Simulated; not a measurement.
# Co8B2Ho2, a composed functional: a self-consistent calculation at fixed positions

Program: an electronic-structure code (development build), plane waves with its own PAW datasets. The cell is a known structure type with other elements put in, at an estimated volume. It was generated, and needn't be a real material.

## Input

Lengths are in Å, energies in eV and positions fractional. Keys for the starting density, mixing and convergence are left out.

```yaml
crystal:
  lattice:
    - [4.931501, 0.0, 0.0]
    - [-2.46575, 4.270805, 0.0]
    - [0.0, 0.0, 6.88868]
  atoms:
    - { symbol: Co, position: [0.5, 0.0, 0.2091] }
    - { symbol: Co, position: [0.5, 0.5, 0.2091] }
    - { symbol: Co, position: [0.0, 0.5, 0.2091] }
    - { symbol: Co, position: [0.0, 0.5, 0.7909] }
    - { symbol: Co, position: [0.5, 0.5, 0.7909] }
    - { symbol: Co, position: [0.5, 0.0, 0.7909] }
    - { symbol: Co, position: [0.3333, 0.6667, 0.5] }
    - { symbol: Co, position: [0.6666, 0.3333, 0.5] }
    - { symbol: B, position: [0.3333, 0.6667, 0.0] }
    - { symbol: B, position: [0.6666, 0.3333, 0.0] }
    - { symbol: Ho, position: [0.0, 0.0, 0.5] }
    - { symbol: Ho, position: [0.0, 0.0, 0.0] }
kpoints:
  mp_grid: { grid: [4, 4, 3], shift: [0.0, 0.0, 0.5] }
magnetization:
  spin_polarized: false
scf:
  occupations: { method: fermi_dirac }
  lower_state_search: "off"
hamiltonian:
  pseudopotentials: { kind: paw }
  xc:
    exchange: { pbe: { weight: 1.0, kappa: 0.732, mu: 0.1924 } }
    correlation: lda
basis:
  ecutwfc: 420
```

## Result

- Free energy: -64189.3420 eV per cell, -5349.1118 eV per atom (its zero depends on the PAW datasets)
- Energy extrapolated to zero smearing: -64188.4176 eV per cell
- Valence electrons: 184
- k-points at the start of the run: 14
- Spin: not polarised

Electrons near each atom are the smooth valence density's integral over a sphere (radii in Å: Co 1.39, B 1.15, Ho 1.40). The spheres may overlap, only waves up to 11 Å⁻¹ are summed, and the values aren't ionic charges.

| Atom | Electrons |
|---|---|
| Co 1 | 17.30 |
| Co 2 | 17.30 |
| Co 3 | 17.30 |
| Co 4 | 17.30 |
| Co 5 | 17.30 |
| Co 6 | 17.30 |
| Co 7 | 16.86 |
| Co 8 | 16.86 |
| B 9 | 3.29 |
| B 10 | 3.29 |
| Ho 11 | 19.08 |
| Ho 12 | 19.11 |

Long-wave Fourier components of the smooth valence density, as its integral over the cell times exp(-iG·r), in electrons:

| h k l | d, Å | Re | Im |
|---|---|---|---|
| 0 0 1 | 6.889 | -2.36 | 0.00 |
| 1 -1 0 | 4.271 | -12.7 | -0.01 |
| 1 0 0 | 4.271 | -12.7 | -0.01 |
| 0 1 0 | 4.271 | -12.7 | 0.00 |
| 1 0 1 | 3.630 | 4.98 | 0.00 |
| 1 0 -1 | 3.630 | 4.98 | 0.00 |
| 1 -1 1 | 3.630 | 4.98 | 0.00 |
| 1 -1 -1 | 3.630 | 4.98 | 0.00 |
| 0 1 1 | 3.630 | 4.97 | 0.00 |
| 0 1 -1 | 3.630 | 4.97 | 0.00 |
| 0 0 2 | 3.444 | -10.3 | 0.00 |
| 1 0 2 | 2.681 | 32.7 | 0.00 |
| 1 0 -2 | 2.681 | 32.7 | 0.00 |
| 1 -1 2 | 2.681 | 32.7 | 0.00 |

This state isn't known to be the ground state.
